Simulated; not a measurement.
# F6K2S2, HSE06: a self-consistent calculation at fixed positions

Program: an electronic-structure code (development build), plane waves with its own PAW datasets. The cell is a known structure type with other elements put in, then strained and with its atoms displaced. It was generated, and needn't be a real material.

## Input

Lengths are in Å, energies in eV and positions fractional. Keys for the starting density, mixing and convergence are left out.

```yaml
crystal:
  lattice:
    - [7.227761, 0.028943, -0.011656]
    - [0.023542, 5.869844, 0.002621]
    - [-1.480087, -0.003844, 4.630237]
  atoms:
    - { symbol: F, position: [0.689489, 0.029423, 0.339182] }
    - { symbol: F, position: [0.316324, 0.536314, 0.669316] }
    - { symbol: F, position: [0.318686, 0.949764, 0.66444] }
    - { symbol: F, position: [0.691446, 0.451946, 0.340261] }
    - { symbol: K, position: [0.286263, 0.257455, 0.160804] }
    - { symbol: K, position: [0.706535, 0.752404, 0.833786] }
    - { symbol: F, position: [0.884814, 0.246484, 0.790992] }
    - { symbol: F, position: [0.123589, 0.749765, 0.227847] }
    - { symbol: S, position: [0.824084, 0.247358, 0.421626] }
    - { symbol: S, position: [0.171939, 0.765142, 0.572212] }
kpoints:
  mp_grid: { grid: [2, 2, 3], shift: [0, 0, 0] }
magnetization:
  spin_polarized: false
scf:
  occupations: { method: cold, width: 0.0121 }
hamiltonian:
  pseudopotentials: { kind: paw }
  xc: hse06
basis:
  ecutwfc: 420
```

## Result

The hybrid ran on the mesh above. Its free energy and density were then corrected to a 3×3×4 mesh, by adding the change that a PBE run showed between the two meshes.

- Free energy: -9720.3192 eV per cell, -972.0319 eV per atom (its zero depends on the PAW datasets)
- Valence electrons: 72
- k-points at the start of the run: 8
- Spin: not polarised

Electrons near each atom are the smooth valence density's integral over a sphere (radii in Å: F 0.96, K 1.40, S 1.32). The spheres may overlap, only waves up to 11 Å⁻¹ are summed, and the values aren't ionic charges.

| Atom | Electrons |
|---|---|
| F 1 | 6.84 |
| F 2 | 6.82 |
| F 3 | 6.93 |
| F 4 | 6.92 |
| K 5 | 7.79 |
| K 6 | 7.79 |
| F 7 | 6.77 |
| F 8 | 6.82 |
| S 9 | 7.53 |
| S 10 | 7.71 |

Long-wave Fourier components of the smooth valence density, as its integral over the cell times exp(-iG·r), in electrons:

| h k l | d, Å | Re | Im |
|---|---|---|---|
| 1 0 0 | 6.881 | 0.46 | -0.01 |
| 0 1 0 | 5.870 | 0.46 | 0.21 |
| 0 0 1 | 4.628 | -10.6 | 0.27 |
| 1 0 -1 | 4.536 | -1.88 | 0.60 |
| 1 1 0 | 4.483 | 8.89 | -0.10 |
| 1 -1 0 | 4.448 | -8.12 | 1.49 |
| 0 1 1 | 3.636 | -7.16 | -1.08 |
| 0 1 -1 | 3.633 | 5.92 | -1.06 |
| 1 1 -1 | 3.597 | -23.2 | -0.32 |
| 1 -1 -1 | 3.582 | 22.8 | 0.71 |
| 2 0 0 | 3.440 | -27.9 | 0.26 |
| 1 0 1 | 3.390 | 5.85 | -0.80 |
| 2 0 -1 | 3.284 | 23.8 | -0.71 |
| 2 1 0 | 2.978 | 16.2 | -0.69 |

This state isn't known to be the ground state.
